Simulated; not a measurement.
# ZrSn, a composed functional: a self-consistent calculation at fixed positions

Program: an electronic-structure code (development build), plane waves with its own PAW datasets. The cell is a crystal's, with a point defect. It was generated, and needn't be a real material.

## Input

Lengths are in Å, energies in eV and positions fractional. Keys for the starting density, mixing and convergence are left out.

```yaml
crystal:
  lattice:
    - [0.077597, 3.087218, 3.157885]
    - [3.203608, 0.023141, 3.212341]
    - [3.160209, 3.098275, 0.06654]
  atoms:
    - { symbol: Zr, position: [0.009977, 0.985152, 0.042933] }
    - { symbol: Sn, position: [0.174729, 0.277744, 0.244708] }
kpoints:
  mp_grid: { grid: [5, 5, 5], shift: [0.5, 0.0, 0.5] }
magnetization:
  spin_polarized: false
scf:
  occupations: { method: methfessel_paxton, width: 0.1873 }
  lower_state_search: "off"
hamiltonian:
  pseudopotentials: { kind: paw }
  xc: { exchange: { rpbe: 0.29, slater: 0.71 }, correlation: pbe }
basis:
  ecutwfc: 420
```

## Result

- Free energy: -9959.9750 eV per cell, -4979.9875 eV per atom (its zero depends on the PAW datasets)
- Energy extrapolated to zero smearing: -9959.9767 eV per cell
- Valence electrons: 26
- k-points at the start of the run: 63
- Spin: not polarised

Electrons near each atom are the smooth valence density's integral over a sphere (radii in Å: Zr 1.40, Sn 1.40). The spheres may overlap, only waves up to 11 Å⁻¹ are summed, and the values aren't ionic charges.

| Atom | Electrons |
|---|---|
| Zr 1 | 10.09 |
| Sn 2 | 12.68 |

Long-wave Fourier components of the smooth valence density, as its integral over the cell times exp(-iG·r), in electrons:

| h k l | d, Å | Re | Im |
|---|---|---|---|
| 1 1 1 | 3.672 | 3.73 | 7.32 |
| 0 1 0 | 3.635 | 5.35 | -8.68 |
| 0 0 1 | 3.571 | 7.04 | -11.3 |
| 1 0 0 | 3.554 | 11.2 | -8.79 |
| 1 1 0 | 3.150 | -1.94 | -2.31 |
| 0 1 1 | 3.141 | -2.32 | 0.10 |
| 1 0 1 | 3.081 | -1.60 | -6.02 |
| 1 2 1 | 2.268 | 9.77 | 0.38 |
| 1 1 2 | 2.212 | 8.85 | 0.23 |
| 2 1 1 | 2.207 | 7.77 | 3.09 |
| 0 1 -1 | 2.199 | 9.35 | 0.17 |
| 1 -1 0 | 2.188 | 8.48 | 2.92 |
| 1 0 -1 | 2.183 | 9.11 | 3.29 |
| 2 2 1 | 1.919 | 5.66 | -4.42 |

This state isn't known to be the ground state.
